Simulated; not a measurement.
# Sb2Cd2Br2S4, a composed functional: a self-consistent calculation at fixed positions

Program: an electronic-structure code (development build), plane waves with its own PAW datasets. The cell matches entry 4001492 of the Crystallography Open Database, at 1.050 times its volume per atom.

## Input

Lengths are in Å, energies in eV and positions fractional. Keys for the starting density, mixing and convergence are left out.

```yaml
crystal:
  lattice:
    - [0.0, 3.995385, 0.0]
    - [6.574955, -1.997693, 0.0]
    - [0.190215, 0.0, -9.817396]
  atoms:
    - { symbol: Sb, position: [0.28673, 0.57346, 0.31185] }
    - { symbol: Sb, position: [0.71327, 0.42654, 0.68815] }
    - { symbol: Cd, position: [0.0, 0.0, 0.0] }
    - { symbol: Cd, position: [0.0, 0.0, 0.5] }
    - { symbol: Br, position: [0.36487, 0.72974, 0.92411] }
    - { symbol: Br, position: [0.63513, 0.27026, 0.07589] }
    - { symbol: S, position: [0.35424, 0.70848, 0.54971] }
    - { symbol: S, position: [0.64576, 0.29152, 0.45029] }
    - { symbol: S, position: [0.91539, 0.83078, 0.25877] }
    - { symbol: S, position: [0.08461, 0.16922, 0.74123] }
kpoints:
  mp_grid: { grid: [5, 3, 2], shift: [0.5, 0.0, 0.5] }
magnetization:
  spin_polarized: false
scf:
  occupations: { method: methfessel_paxton, width: 0.0579 }
  lower_state_search: "off"
hamiltonian:
  pseudopotentials: { kind: paw }
  xc:
    exchange: { pbe: { weight: 1.0, kappa: 0.663, mu: 0.109 } }
    correlation: lyp
basis:
  ecutwfc: 420
```

## Result

- Free energy: -38041.5634 eV per cell, -3804.1563 eV per atom (its zero depends on the PAW datasets)
- Energy extrapolated to zero smearing: -38041.5634 eV per cell
- Valence electrons: 108
- k-points at the start of the run: 15
- Spin: not polarised

Electrons near each atom are the smooth valence density's integral over a sphere (radii in Å: Sb 1.40, Cd 1.40, Br 1.40, S 1.32). The spheres may overlap, only waves up to 11 Å⁻¹ are summed, and the values aren't ionic charges.

| Atom | Electrons |
|---|---|
| Sb 1 | 12.88 |
| Sb 2 | 12.88 |
| Cd 3 | 18.59 |
| Cd 4 | 18.63 |
| Br 5 | 6.03 |
| Br 6 | 6.03 |
| S 7 | 5.25 |
| S 8 | 5.25 |
| S 9 | 5.24 |
| S 10 | 5.24 |

Long-wave Fourier components of the smooth valence density, as its integral over the cell times exp(-iG·r), in electrons:

| h k l | d, Å | Re | Im |
|---|---|---|---|
| 0 0 1 | 9.817 | -10.3 | 0.00 |
| 0 1 0 | 6.574 | 13.7 | 0.00 |
| 0 1 1 | 5.512 | 19.7 | 0.00 |
| 0 1 -1 | 5.414 | -1.41 | 0.00 |
| 0 0 2 | 4.909 | 21.3 | 0.00 |
| 0 1 2 | 3.970 | 28.9 | 0.00 |
| 0 1 -2 | 3.897 | 48.4 | 0.00 |
| 1 -1 0 | 3.823 | 22.4 | 0.00 |
| 1 0 0 | 3.823 | 22.4 | 0.00 |
| 1 0 1 | 3.569 | -9.47 | 0.00 |
| 1 -1 -1 | 3.569 | -9.47 | 0.00 |
| 1 -1 1 | 3.555 | 11.1 | 0.00 |
| 1 0 -1 | 3.555 | 11.1 | 0.00 |
| 0 2 0 | 3.287 | 24.9 | 0.00 |

This state isn't known to be the ground state.
